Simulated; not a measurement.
# Pb2Br2F2, PBEsol: a self-consistent calculation at fixed positions

Program: an electronic-structure code (development build), plane waves with its own PAW datasets. The cell is a slab in vacuum. It was generated, and needn't be a real material.

## Input

Lengths are in Å, energies in eV and positions fractional. Keys for the starting density, mixing and convergence are left out.

```yaml
crystal:
  lattice:
    - [8.700073, 0.0, 0.0]
    - [0.091491, -4.13489, 0.0]
    - [0.0, 0.0, 21.09742547]
  atoms:
    - { symbol: Pb, position: [0.114317, 0.948689, 0.48937766] }
    - { symbol: Pb, position: [0.696256, 0.55391, 0.49825337] }
    - { symbol: Br, position: [0.418771, 0.047261, 0.57612769] }
    - { symbol: Br, position: [0.348336, 0.493548, 0.42387231] }
    - { symbol: F, position: [0.967773, 0.446537, 0.45594334] }
    - { symbol: F, position: [0.800346, 0.059005, 0.52623594] }
kpoints:
  mp_grid: { grid: [2, 4, 1], shift: [0.5, 0.0, 0.0] }
magnetization:
  spin_polarized: false
scf:
  occupations: { method: fermi_dirac }
hamiltonian:
  pseudopotentials: { kind: paw }
  xc: pbesol
basis:
  ecutwfc: 420
efield:
  axis: 3
  dipole_correction: true
  amplitude: -0.203
```

## Result

- Free energy: -30585.7809 eV per cell, -5097.6301 eV per atom (its zero depends on the PAW datasets)
- Energy extrapolated to zero smearing: -30585.7807 eV per cell
- Valence electrons: 56
- k-points at the start of the run: 4
- Spin: not polarised

Electrons near each atom are the smooth valence density's integral over a sphere (radii in Å: Pb 1.40, Br 1.40, F 0.96). The spheres may overlap, only waves up to 11 Å⁻¹ are summed, and the values aren't ionic charges.

| Atom | Electrons |
|---|---|
| Pb 1 | 11.70 |
| Pb 2 | 11.73 |
| Br 3 | 5.97 |
| Br 4 | 5.98 |
| F 5 | 6.63 |
| F 6 | 6.66 |

Long-wave Fourier components of the smooth valence density, as the integral over the cell of the density times exp(-iG·r), in electrons:

| h k l | d, Å | Re | Im |
|---|---|---|---|
| 0 0 1 | 21.097 | -53.2 | -1.77 |
| 0 0 2 | 10.549 | 45.8 | 3.33 |
| 1 0 0 | 8.698 | 4.71 | 2.98 |
| 1 0 1 | 8.041 | -7.57 | -6.87 |
| 1 0 -1 | 8.041 | -3.45 | -0.87 |
| 0 0 3 | 7.032 | -35.9 | -4.51 |
| 1 0 2 | 6.711 | 11.2 | 11.6 |
| 1 0 -2 | 6.711 | 3.73 | 0.67 |
| 1 0 3 | 5.469 | -14.4 | -15.8 |
| 1 0 -3 | 5.469 | -4.71 | -1.71 |
| 0 0 4 | 5.274 | 25.9 | 5.17 |
| 1 0 4 | 4.510 | 16.0 | 18.2 |
| 1 0 -4 | 4.510 | 5.31 | 2.95 |
| 2 0 0 | 4.349 | -4.65 | -1.08 |

This state isn't known to be the ground state.
